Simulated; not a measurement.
# AuAl, a composed functional: a self-consistent calculation at fixed positions

Program: an electronic-structure code (development build), plane waves with its own PAW datasets. The cell is a known structure type with other elements put in, then strained and with its atoms displaced. It was generated, and needn't be a real material.

## Input

Lengths are in Å, energies in eV and positions fractional. Keys for the starting density, mixing and convergence are left out.

```yaml
crystal:
  lattice:
    - [3.338295, -0.029153, 0.023043]
    - [-0.029153, 3.252765, -0.048821]
    - [0.023043, -0.048821, 3.291575]
  atoms:
    - { symbol: Au, position: [0.007348, 0.001749, 0.995919] }
    - { symbol: Al, position: [0.49556, 0.502534, 0.501315] }
kpoints:
  mp_grid: { grid: [5, 6, 6], shift: [0.5, 0.0, 0.0] }
magnetization:
  spin_polarized: false
scf:
  occupations: { method: fermi_dirac }
  lower_state_search: "off"
hamiltonian:
  pseudopotentials: { kind: paw }
  xc:
    exchange: { pbe: { weight: 1.0, kappa: 0.864, mu: 0.1898 } }
    correlation: lyp
basis:
  ecutwfc: 420
```

## Result

- Free energy: -13622.9291 eV per cell, -6811.4645 eV per atom (its zero depends on the PAW datasets)
- Energy extrapolated to zero smearing: -13622.9162 eV per cell
- Valence electrons: 22
- k-points at the start of the run: 92
- Spin: not polarised

Electrons near each atom are the smooth valence density's integral over a sphere (radii in Å: Au 1.40, Al 1.40). The spheres may overlap, only waves up to 11 Å⁻¹ are summed, and the values aren't ionic charges.

| Atom | Electrons |
|---|---|
| Au 1 | 17.90 |
| Al 2 | 1.92 |

Long-wave Fourier components of the smooth valence density, as its integral over the cell times exp(-iG·r), in electrons:

| h k l | d, Å | Re | Im |
|---|---|---|---|
| 1 0 0 | 3.338 | 12.1 | -0.62 |
| 0 0 1 | 3.290 | 12.0 | 0.33 |
| 0 1 0 | 3.251 | 11.9 | -0.13 |
| 1 0 1 | 2.359 | 9.01 | -0.18 |
| 1 -1 0 | 2.349 | 8.95 | -0.32 |
| 0 1 -1 | 2.348 | 8.94 | -0.33 |
| 1 0 -1 | 2.328 | 8.79 | -0.64 |
| 1 1 0 | 2.309 | 8.69 | -0.50 |
| 0 1 1 | 2.279 | 8.52 | 0.13 |
| 1 -1 1 | 1.941 | 6.74 | -0.06 |
| 1 1 -1 | 1.901 | 6.50 | -0.53 |
| 1 -1 -1 | 1.885 | 6.43 | -0.38 |
| 1 1 1 | 1.880 | 6.41 | -0.20 |
| 2 0 0 | 1.669 | 4.74 | -0.46 |

This state isn't known to be the ground state.
